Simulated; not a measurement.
# Br2Cl4Cs2Cr, PBE +U: a self-consistent calculation at fixed positions

Program: an electronic-structure code (development build), plane waves with its own PAW datasets. The cell is a known structure type with other elements put in, at an estimated volume. It was generated, and needn't be a real material.

## Input

Lengths are in Å, energies in eV and positions fractional. Keys for the starting density, mixing and convergence are left out.

```yaml
crystal:
  lattice:
    - [-3.96093392, 3.96093392, 4.3715415]
    - [3.96093392, -3.96093392, 4.3715415]
    - [3.96093392, 3.96093392, -4.3715415]
  atoms:
    - { symbol: Br, position: [0.34743, 0.34743, 0.0] }
    - { symbol: Br, position: [0.65257, 0.65257, 0.0] }
    - { symbol: Cl, position: [0.1997, 0.1997, 0.3994] }
    - { symbol: Cl, position: [0.1997, 0.8003, 0.0] }
    - { symbol: Cl, position: [0.8003, 0.8003, 0.6006] }
    - { symbol: Cl, position: [0.8003, 0.1997, 0.0] }
    - { symbol: Cs, position: [0.75, 0.25, 0.5] }
    - { symbol: Cs, position: [0.25, 0.75, 0.5] }
    - { symbol: Cr, position: [0.0, 0.0, 0.0], spin: -0.74 }
kpoints:
  mp_grid: { grid: [3, 3, 3], shift: [0.0, 0.0, 0.0] }
magnetization:
  spin_polarized: true
scf:
  occupations: { method: tetrahedron }
hamiltonian:
  pseudopotentials: { kind: paw }
  xc: pbe
  hubbard:
    projectors: all-electron-ortho-atomic
    sites: [{ species: Cr, l: d, u_eff: 5.31 }]
basis:
  ecutwfc: 420
```

## Result

- Free energy: -24611.8805 eV per cell, -2734.6534 eV per atom (its zero depends on the PAW datasets)
- Valence electrons: 74
- Spin: collinear
- Total spin moment of the cell: about -4.0 μB

Electrons near each atom are the smooth valence density's integral over a sphere (radii in Å: Br 1.40, Cl 1.28, Cs 1.40, Cr 1.40). The spheres may overlap, only waves up to 11 Å⁻¹ are summed, and the values aren't ionic charges. The spin moments are the program's own, from other spheres that don't overlap.

| Atom | Electrons | Spin moment, μB |
|---|---|---|
| Br 1 | 5.88 | -0.08 |
| Br 2 | 5.88 | -0.08 |
| Cl 3 | 6.29 | 0.02 |
| Cl 4 | 6.29 | 0.02 |
| Cl 5 | 6.29 | 0.02 |
| Cl 6 | 6.29 | 0.02 |
| Cs 7 | 6.69 | 0.00 |
| Cs 8 | 6.69 | 0.00 |
| Cr 9 | 13.50 | -3.15 |

Eigenvalues of the Hubbard occupation matrices (spin up; spin down):

- Cr 9 3d: 0.05 0.05 0.05 0.07 0.24; 0.39 0.80 0.99 0.99 0.99

Long-wave Fourier components of the smooth valence density, as its integral over the cell times exp(-iG·r), in electrons:

| h k l | d, Å | Re | Im |
|---|---|---|---|
| 0 1 0 | 5.870 | 13.3 | 0.00 |
| 0 1 -1 | 5.870 | 13.3 | 0.00 |
| 1 0 0 | 5.870 | 13.3 | 0.00 |
| 1 0 -1 | 5.870 | 13.3 | 0.00 |
| 0 0 1 | 5.602 | 12.5 | 0.00 |
| 1 -1 0 | 5.602 | 12.5 | 0.00 |
| 1 1 -1 | 4.372 | 18.3 | 0.00 |
| 1 -1 1 | 3.961 | 12.6 | 0.00 |
| 1 -1 -1 | 3.961 | 12.6 | 0.00 |
| 0 2 -1 | 3.446 | 17.0 | 0.00 |
| 1 1 0 | 3.446 | 17.0 | 0.00 |
| 1 1 -2 | 3.446 | 17.0 | 0.00 |
| 2 0 -1 | 3.446 | 17.0 | 0.00 |
| 0 1 1 | 3.283 | 2.05 | 0.00 |

This state isn't known to be the ground state.
